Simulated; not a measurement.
# Ge2CeAg2, HSE06: a self-consistent calculation at fixed positions

Program: an electronic-structure code (development build), plane waves with its own PAW datasets. The cell is strained, with displaced atoms. It was generated, and needn't be a real material.

## Input

Lengths are in Å, energies in eV and positions fractional. Keys for the starting density, mixing and convergence are left out.

```yaml
crystal:
  lattice:
    - [-0.005219, 4.20644, -0.010037]
    - [4.213848, -0.005219, -0.013216]
    - [2.121187, 2.113425, -5.41073]
  atoms:
    - { symbol: Ge, position: [0.39446, 0.412475, 0.232138] }
    - { symbol: Ge, position: [0.631777, 0.592989, 0.759729] }
    - { symbol: Ce, position: [0.013411, 0.984617, 0.01468] }
    - { symbol: Ag, position: [0.736169, 0.234968, 0.494966] }
    - { symbol: Ag, position: [0.265816, 0.791782, 0.486883] }
kpoints:
  mp_grid: { grid: [3, 3, 2], shift: [0, 0, 0] }
magnetization:
  spin_polarized: false
scf:
  occupations: { method: gaussian, width: 0.0113 }
hamiltonian:
  pseudopotentials: { kind: paw }
  xc: hse06
basis:
  ecutwfc: 420
```

## Result

The hybrid ran on the mesh above. Its free energy and density were then corrected to a 5×5×4 mesh, by adding the change that a PBE run showed between the two meshes.

- Free energy: -30359.2699 eV per cell, -6071.8540 eV per atom (its zero depends on the PAW datasets)
- Valence electrons: 78
- k-points at the start of the run: 10
- Spin: not polarised

Electrons near each atom are the smooth valence density's integral over a sphere (radii in Å: Ge 1.40, Ce 1.40, Ag 1.40). The spheres may overlap, only waves up to 11 Å⁻¹ are summed, and the values aren't ionic charges.

| Atom | Electrons |
|---|---|
| Ge 1 | 13.25 |
| Ge 2 | 13.15 |
| Ce 3 | 9.22 |
| Ag 4 | 18.42 |
| Ag 5 | 18.43 |

Long-wave Fourier components of the smooth valence density, as its integral over the cell times exp(-iG·r), in electrons:

| h k l | d, Å | Re | Im |
|---|---|---|---|
| 0 0 1 | 5.399 | -22.4 | -2.63 |
| 0 1 1 | 3.934 | -11.5 | 0.04 |
| 1 0 1 | 3.926 | -7.91 | -0.13 |
| 0 1 0 | 3.917 | -6.95 | 0.52 |
| 1 0 0 | 3.913 | -12.5 | 0.80 |
| 1 -1 0 | 2.981 | -1.84 | -3.99 |
| 1 1 1 | 2.973 | -1.17 | -0.94 |
| 0 1 2 | 2.745 | 20.4 | 0.22 |
| 1 0 2 | 2.741 | 13.8 | -1.47 |
| 0 1 -1 | 2.728 | 7.35 | 1.02 |
| 1 0 -1 | 2.728 | 17.6 | -1.35 |
| 0 0 2 | 2.700 | 8.64 | 1.03 |
| 1 1 2 | 2.613 | 23.9 | 0.02 |
| 1 -1 -1 | 2.611 | 24.3 | 0.33 |

This state isn't known to be the ground state.
